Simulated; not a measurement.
# SiF4, r2SCAN: a self-consistent calculation at fixed positions

Program: an electronic-structure code (development build), plane waves with its own PAW datasets. The cell is strained, with displaced atoms. It was generated, and needn't be a real material.

## Input

Lengths are in Å, energies in eV and positions fractional. Keys for the starting density, mixing and convergence are left out.

```yaml
crystal:
  lattice:
    - [-2.690541, 2.692264, 2.686839]
    - [2.688299, -2.694948, 2.687281]
    - [2.690436, 2.694843, -2.689523]
  atoms:
    - { symbol: Si, position: [0.007256, 0.998783, 0.001563] }
    - { symbol: F, position: [0.353369, 0.343906, 0.336726] }
    - { symbol: F, position: [0.656086, 0.994248, 0.008874] }
    - { symbol: F, position: [0.990015, 0.991042, 0.648994] }
    - { symbol: F, position: [0.002525, 0.661923, 0.989219] }
kpoints:
  mp_grid: { grid: [5, 5, 5], shift: [0.5, 0.5, 0.0] }
magnetization:
  spin_polarized: false
scf:
  occupations: { method: fermi_dirac }
  lower_state_search: "off"
hamiltonian:
  pseudopotentials: { kind: paw }
  xc: r2scan
basis:
  ecutwfc: 500
```

## Result

- Free energy: -3883.2122 eV per cell, -776.6424 eV per atom (its zero depends on the PAW datasets)
- Energy extrapolated to zero smearing: -3883.2122 eV per cell
- Valence electrons: 32
- k-points at the start of the run: 63
- Spin: not polarised

Electrons near each atom are the smooth valence density's integral over a sphere (radii in Å: Si 1.40, F 0.96). The spheres may overlap, only waves up to 11 Å⁻¹ are summed, and the values aren't ionic charges.

| Atom | Electrons |
|---|---|
| Si 1 | 7.93 |
| F 2 | 6.81 |
| F 3 | 6.79 |
| F 4 | 6.81 |
| F 5 | 6.85 |

Long-wave Fourier components of the smooth valence density, as its integral over the cell times exp(-iG·r), in electrons:

| h k l | d, Å | Re | Im |
|---|---|---|---|
| 0 1 -1 | 3.807 | 7.32 | 0.59 |
| 1 -1 0 | 3.806 | 7.01 | -0.34 |
| 0 0 1 | 3.806 | 6.72 | -0.23 |
| 1 0 -1 | 3.803 | 6.48 | -1.44 |
| 1 0 0 | 3.803 | 6.42 | 0.44 |
| 0 1 0 | 3.800 | 6.91 | 0.69 |
| 1 -1 1 | 2.694 | -10.2 | -0.14 |
| 1 -1 -1 | 2.689 | -10.7 | 0.42 |
| 1 1 -1 | 2.687 | -10.7 | 0.14 |
| 0 1 -2 | 2.199 | -0.87 | 12.8 |
| 1 -2 1 | 2.198 | -1.94 | 11.4 |
| 2 -1 0 | 2.197 | -2.51 | -10.9 |
| 1 0 -2 | 2.197 | -1.70 | 10.9 |
| 1 0 1 | 2.197 | -2.06 | 11.6 |

This state isn't known to be the ground state.
